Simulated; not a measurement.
# Si6Mo2N8, PBE: a self-consistent calculation at fixed positions

Program: an electronic-structure code (development build), plane waves with its own PAW datasets. The cell is a known structure type with other elements put in, then strained and with its atoms displaced. It was generated, and needn't be a real material.

## Input

Lengths are in Å, energies in eV and positions fractional. Keys for the starting density, mixing and convergence are left out.

```yaml
crystal:
  lattice:
    - [6.872334, 0.110578, 0.166448]
    - [0.095787, 5.81929, -0.122147]
    - [0.134996, -0.114363, 5.389001]
  atoms:
    - { symbol: Si, position: [0.251639, 0.849832, 0.685246] }
    - { symbol: Si, position: [0.240967, 0.175517, 0.156648] }
    - { symbol: Si, position: [0.733036, 0.887282, 0.672181] }
    - { symbol: Si, position: [0.730768, 0.127685, 0.163919] }
    - { symbol: Si, position: [0.984068, 0.342074, 0.688578] }
    - { symbol: Si, position: [0.484851, 0.693699, 0.202705] }
    - { symbol: Mo, position: [0.005121, 0.648317, 0.163779] }
    - { symbol: Mo, position: [0.527836, 0.336017, 0.656865] }
    - { symbol: "N", position: [0.785297, 0.814077, 0.018603] }
    - { symbol: "N", position: [0.768688, 0.128651, 0.516586] }
    - { symbol: "N", position: [0.255311, 0.8635, 0.028155] }
    - { symbol: "N", position: [0.256958, 0.148188, 0.529697] }
    - { symbol: "N", position: [0.995234, 0.299396, 0.110209] }
    - { symbol: "N", position: [0.511665, 0.697834, 0.585168] }
    - { symbol: "N", position: [0.960353, 0.667701, 0.567573] }
    - { symbol: "N", position: [0.499958, 0.31418, 0.086079] }
kpoints:
  mp_grid: { grid: [3, 3, 4], shift: [0.0, 0.0, 0.0] }
magnetization:
  spin_polarized: false
scf:
  occupations: { method: fermi_dirac }
  lower_state_search: "off"
hamiltonian:
  pseudopotentials: { kind: paw }
  xc: pbe
basis:
  ecutwfc: 420
```

## Result

- Free energy: -16792.6556 eV per cell, -1049.5410 eV per atom (its zero depends on the PAW datasets)
- Energy extrapolated to zero smearing: -16792.4834 eV per cell
- Valence electrons: 92
- k-points at the start of the run: 19
- Spin: not polarised

Electrons near each atom are the smooth valence density's integral over a sphere (radii in Å: Si 1.40, Mo 1.40, N 1.02). The spheres may overlap, only waves up to 11 Å⁻¹ are summed, and the values aren't ionic charges.

| Atom | Electrons |
|---|---|
| Si 1 | 3.71 |
| Si 2 | 3.95 |
| Si 3 | 4.36 |
| Si 4 | 3.75 |
| Si 5 | 3.13 |
| Si 6 | 3.11 |
| Mo 7 | 12.77 |
| Mo 8 | 12.52 |
| N 9 | 4.89 |
| N 10 | 5.09 |
| N 11 | 4.94 |
| N 12 | 4.75 |
| N 13 | 4.90 |
| N 14 | 4.87 |
| N 15 | 4.73 |
| N 16 | 4.74 |

Long-wave Fourier components of the smooth valence density, as its integral over the cell times exp(-iG·r), in electrons:

| h k l | d, Å | Re | Im |
|---|---|---|---|
| 1 0 0 | 6.863 | 0.69 | 3.21 |
| 0 1 0 | 5.813 | -4.88 | -0.35 |
| 0 0 1 | 5.380 | -0.76 | -1.03 |
| 1 1 0 | 4.512 | -1.35 | 12.0 |
| 1 -1 0 | 4.363 | -1.64 | -14.5 |
| 1 0 1 | 4.342 | 6.99 | -17.1 |
| 1 0 -1 | 4.135 | 11.7 | 11.6 |
| 0 1 -1 | 4.037 | -6.47 | 6.09 |
| 0 1 1 | 3.866 | 5.56 | 8.18 |
| 1 -1 1 | 3.501 | -2.37 | 5.20 |
| 1 1 -1 | 3.458 | -4.79 | -6.71 |
| 1 1 1 | 3.456 | -2.73 | 7.69 |
| 2 0 0 | 3.432 | 14.1 | 0.73 |
| 1 -1 -1 | 3.287 | -4.85 | -7.37 |

This state isn't known to be the ground state.
